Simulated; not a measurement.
# Ni2Cl4, LDA +U: a self-consistent calculation at fixed positions

Program: an electronic-structure code (development build), plane waves with its own PAW datasets. The cell is a known structure type with other elements put in, at an estimated volume. It was generated, and needn't be a real material.

## Input

Lengths are in Å, energies in eV and positions fractional. Keys for the starting density, mixing and convergence are left out.

```yaml
crystal:
  lattice:
    - [5.70950925, 0.0, 0.0]
    - [0.0, 5.70950925, 0.0]
    - [0.0, 0.0, 3.75315548]
  atoms:
    - { symbol: Ni, position: [0.0, 0.0, 0.0], spin: 2.0 }
    - { symbol: Ni, position: [0.5, 0.5, 0.5], spin: -2.0 }
    - { symbol: Cl, position: [0.304, 0.304, 0.0] }
    - { symbol: Cl, position: [0.696, 0.696, 0.0] }
    - { symbol: Cl, position: [0.804, 0.196, 0.5] }
    - { symbol: Cl, position: [0.196, 0.804, 0.5] }
kpoints:
  mp_grid: { grid: [3, 3, 5], shift: [0.0, 0.0, 0.0] }
magnetization:
  spin_polarized: true
scf:
  occupations: { method: fermi_dirac }
hamiltonian:
  pseudopotentials: { kind: paw }
  xc: lda
  hubbard:
    projectors: all-electron-ortho-atomic
    sites: [{ species: Ni, l: d, u_eff: 3.8 }]
basis:
  ecutwfc: 420
```

## Result

- Free energy: -15723.5651 eV per cell, -2620.5942 eV per atom (its zero depends on the PAW datasets)
- Energy extrapolated to zero smearing: -15723.5649 eV per cell
- Valence electrons: 64
- k-points at the start of the run: 12
- Spin: collinear
- Total spin moment of the cell: about 0.0 μB

Electrons near each atom are the smooth valence density's integral over a sphere (radii in Å: Ni 1.38, Cl 1.28). The spheres may overlap, only waves up to 11 Å⁻¹ are summed, and the values aren't ionic charges. The spin moments are the program's own, from other spheres that don't overlap.

| Atom | Electrons | Spin moment, μB |
|---|---|---|
| Ni 1 | 17.16 | 1.52 |
| Ni 2 | 17.16 | -1.52 |
| Cl 3 | 6.18 | -0.05 |
| Cl 4 | 6.18 | -0.05 |
| Cl 5 | 6.18 | 0.05 |
| Cl 6 | 6.18 | 0.05 |

Long-wave Fourier components of the smooth valence density, as its integral over the cell times exp(-iG·r), in electrons:

| h k l | d, Å | Re | Im |
|---|---|---|---|
| 1 1 0 | 4.037 | 32.0 | 0.00 |
| 1 -1 0 | 4.037 | 32.0 | 0.00 |
| 0 1 1 | 3.136 | 22.5 | 0.00 |
| 0 1 -1 | 3.136 | 22.5 | 0.00 |
| 1 0 1 | 3.136 | 22.5 | 0.00 |
| 1 0 -1 | 3.136 | 22.5 | 0.00 |
| 0 2 0 | 2.855 | 16.3 | 0.00 |
| 2 0 0 | 2.855 | 16.3 | 0.00 |
| 1 1 1 | 2.749 | -10.8 | 0.00 |
| 1 1 -1 | 2.749 | -10.8 | 0.00 |
| 1 -1 1 | 2.749 | 10.8 | 0.00 |
| 1 -1 -1 | 2.749 | 10.8 | 0.00 |
| 1 2 0 | 2.553 | 6.30 | 0.00 |
| 1 -2 0 | 2.553 | -6.30 | 0.00 |

This state isn't known to be the ground state.
